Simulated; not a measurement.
# Li8Zn4Si4, r2SCAN: a self-consistent calculation at fixed positions

Program: an electronic-structure code (development build), plane waves with its own PAW datasets. The cell is strained, with displaced atoms. It was generated, and needn't be a real material.

## Input

Lengths are in Å, energies in eV and positions fractional. Keys for the starting density, mixing and convergence are left out.

```yaml
crystal:
  lattice:
    - [4.268451, 0.051707, -0.039334]
    - [-2.089446, 3.67537, 0.028854]
    - [-0.152334, 0.041086, 16.31372]
  atoms:
    - { symbol: Li, position: [0.345267, 0.650959, 0.043808] }
    - { symbol: Li, position: [0.67771, 0.336383, 0.962777] }
    - { symbol: Zn, position: [0.992261, 0.0071, 0.3833] }
    - { symbol: Zn, position: [0.007991, 0.020402, 0.611852] }
    - { symbol: Li, position: [0.332788, 0.662248, 0.539745] }
    - { symbol: Li, position: [0.670225, 0.322752, 0.456147] }
    - { symbol: Zn, position: [0.99411, 0.991667, 0.136] }
    - { symbol: Zn, position: [0.027321, 0.001676, 0.870354] }
    - { symbol: Si, position: [0.329043, 0.661348, 0.870971] }
    - { symbol: Si, position: [0.665559, 0.329202, 0.124291] }
    - { symbol: Li, position: [0.334615, 0.672514, 0.711143] }
    - { symbol: Li, position: [0.668517, 0.33849, 0.28617] }
    - { symbol: Li, position: [0.348696, 0.656414, 0.210014] }
    - { symbol: Li, position: [0.668015, 0.333089, 0.79311] }
    - { symbol: Si, position: [0.314425, 0.665331, 0.370633] }
    - { symbol: Si, position: [0.654138, 0.324482, 0.625531] }
kpoints:
  mp_grid: { grid: [5, 5, 2], shift: [0.5, 0.5, 0.5] }
magnetization:
  spin_polarized: false
scf:
  occupations: { method: fermi_dirac }
  lower_state_search: "off"
hamiltonian:
  pseudopotentials: { kind: paw }
  xc: r2scan
basis:
  ecutwfc: 500
```

## Result

- Free energy: -17504.7891 eV per cell, -1094.0493 eV per atom (its zero depends on the PAW datasets)
- Energy extrapolated to zero smearing: -17504.7724 eV per cell
- Valence electrons: 88
- k-points at the start of the run: 25
- Spin: not polarised

Electrons near each atom are the smooth valence density's integral over a sphere (radii in Å: Li 1.40, Zn 1.40, Si 1.40). The spheres may overlap, only waves up to 11 Å⁻¹ are summed, and the values aren't ionic charges.

| Atom | Electrons |
|---|---|
| Li 1 | 2.67 |
| Li 2 | 2.66 |
| Zn 3 | 11.37 |
| Zn 4 | 11.38 |
| Li 5 | 2.74 |
| Li 6 | 2.74 |
| Zn 7 | 11.37 |
| Zn 8 | 11.40 |
| Si 9 | 3.39 |
| Si 10 | 3.40 |
| Li 11 | 2.67 |
| Li 12 | 2.67 |
| Li 13 | 2.79 |
| Li 14 | 2.76 |
| Si 15 | 3.35 |
| Si 16 | 3.33 |

Long-wave Fourier components of the smooth valence density, as its integral over the cell times exp(-iG·r), in electrons:

| h k l | d, Å | Re | Im |
|---|---|---|---|
| 0 0 1 | 16.311 | -1.75 | -0.79 |
| 0 0 2 | 8.156 | 0.35 | 0.11 |
| 0 0 3 | 5.437 | -5.49 | 1.34 |
| 0 0 4 | 4.078 | -37.0 | -0.16 |
| 1 0 0 | 3.736 | 25.3 | -1.17 |
| 0 1 0 | 3.700 | 25.2 | -1.52 |
| 1 -1 0 | 3.658 | 25.5 | 0.28 |
| 1 0 -1 | 3.653 | -3.94 | -0.02 |
| 1 0 1 | 3.631 | 0.39 | -0.96 |
| 0 1 1 | 3.613 | -1.07 | 1.15 |
| 0 1 -1 | 3.604 | -2.68 | 1.51 |
| 1 -1 -1 | 3.584 | -2.29 | -1.44 |
| 1 -1 1 | 3.555 | 0.05 | -2.92 |
| 1 0 -2 | 3.414 | 1.13 | -0.39 |

This state isn't known to be the ground state.
